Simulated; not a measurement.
# Zn4N2Cd, a composed functional: a self-consistent calculation at fixed positions

Program: an electronic-structure code (development build), plane waves with its own PAW datasets. The cell is a known structure type with other elements put in, then strained and with its atoms displaced. It was generated, and needn't be a real material.

## Input

Lengths are in Å, energies in eV and positions fractional. Keys for the starting density, mixing and convergence are left out.

```yaml
crystal:
  lattice:
    - [0.012878, 4.929903, 0.038502]
    - [4.914775, 0.012878, 0.017652]
    - [2.447425, 2.435616, -4.535898]
  atoms:
    - { symbol: Zn, position: [0.400946, 0.398721, 0.734452] }
    - { symbol: Zn, position: [0.592857, 0.132335, 0.280958] }
    - { symbol: Zn, position: [0.873104, 0.86835, 0.72153] }
    - { symbol: Zn, position: [0.132226, 0.606186, 0.270491] }
    - { symbol: "N", position: [0.748418, 0.245333, 0.511333] }
    - { symbol: "N", position: [0.493509, 0.503668, 0.002651] }
    - { symbol: Cd, position: [0.996678, 0.997125, 0.995414] }
kpoints:
  mp_grid: { grid: [4, 4, 4], shift: [0.5, 0.0, 0.0] }
magnetization:
  spin_polarized: false
scf:
  occupations: { method: fermi_dirac, width: 0.0309 }
  lower_state_search: "off"
hamiltonian:
  pseudopotentials: { kind: paw }
  xc:
    exchange: { pbe: { weight: 1.0, kappa: 1.001, mu: 0.1072 } }
    correlation: lyp
basis:
  ecutwfc: 420
```

## Result

- Free energy: -21980.6995 eV per cell, -3140.0999 eV per atom (its zero depends on the PAW datasets)
- Energy extrapolated to zero smearing: -21980.6995 eV per cell
- Valence electrons: 78
- k-points at the start of the run: 32
- Spin: not polarised

Electrons near each atom are the smooth valence density's integral over a sphere (radii in Å: Zn 1.40, N 1.02, Cd 1.40). The spheres may overlap, only waves up to 11 Å⁻¹ are summed, and the values aren't ionic charges.

| Atom | Electrons |
|---|---|
| Zn 1 | 11.60 |
| Zn 2 | 11.54 |
| Zn 3 | 11.66 |
| Zn 4 | 11.59 |
| N 5 | 4.73 |
| N 6 | 4.70 |
| Cd 7 | 19.31 |

Long-wave Fourier components of the smooth valence density, as its integral over the cell times exp(-iG·r), in electrons:

| h k l | d, Å | Re | Im |
|---|---|---|---|
| 0 0 1 | 4.564 | 10.6 | 0.77 |
| 1 0 0 | 4.366 | 9.27 | 3.85 |
| 0 1 0 | 4.340 | 9.75 | -3.62 |
| 0 1 1 | 4.314 | 9.01 | 4.89 |
| 1 0 1 | 4.309 | 8.86 | -4.03 |
| 1 1 1 | 3.489 | 15.0 | 0.11 |
| 1 -1 0 | 3.471 | 15.0 | -0.80 |
| 1 1 0 | 2.794 | 19.4 | 32.4 |
| 1 -1 -1 | 2.771 | 19.7 | -31.0 |
| 1 -1 1 | 2.755 | 19.0 | 31.8 |
| 1 1 2 | 2.751 | 17.8 | -30.1 |
| 1 0 -1 | 2.607 | 11.9 | -4.11 |
| 0 1 -1 | 2.595 | 10.0 | 2.90 |
| 0 1 2 | 2.579 | 12.9 | -2.21 |

This state isn't known to be the ground state.
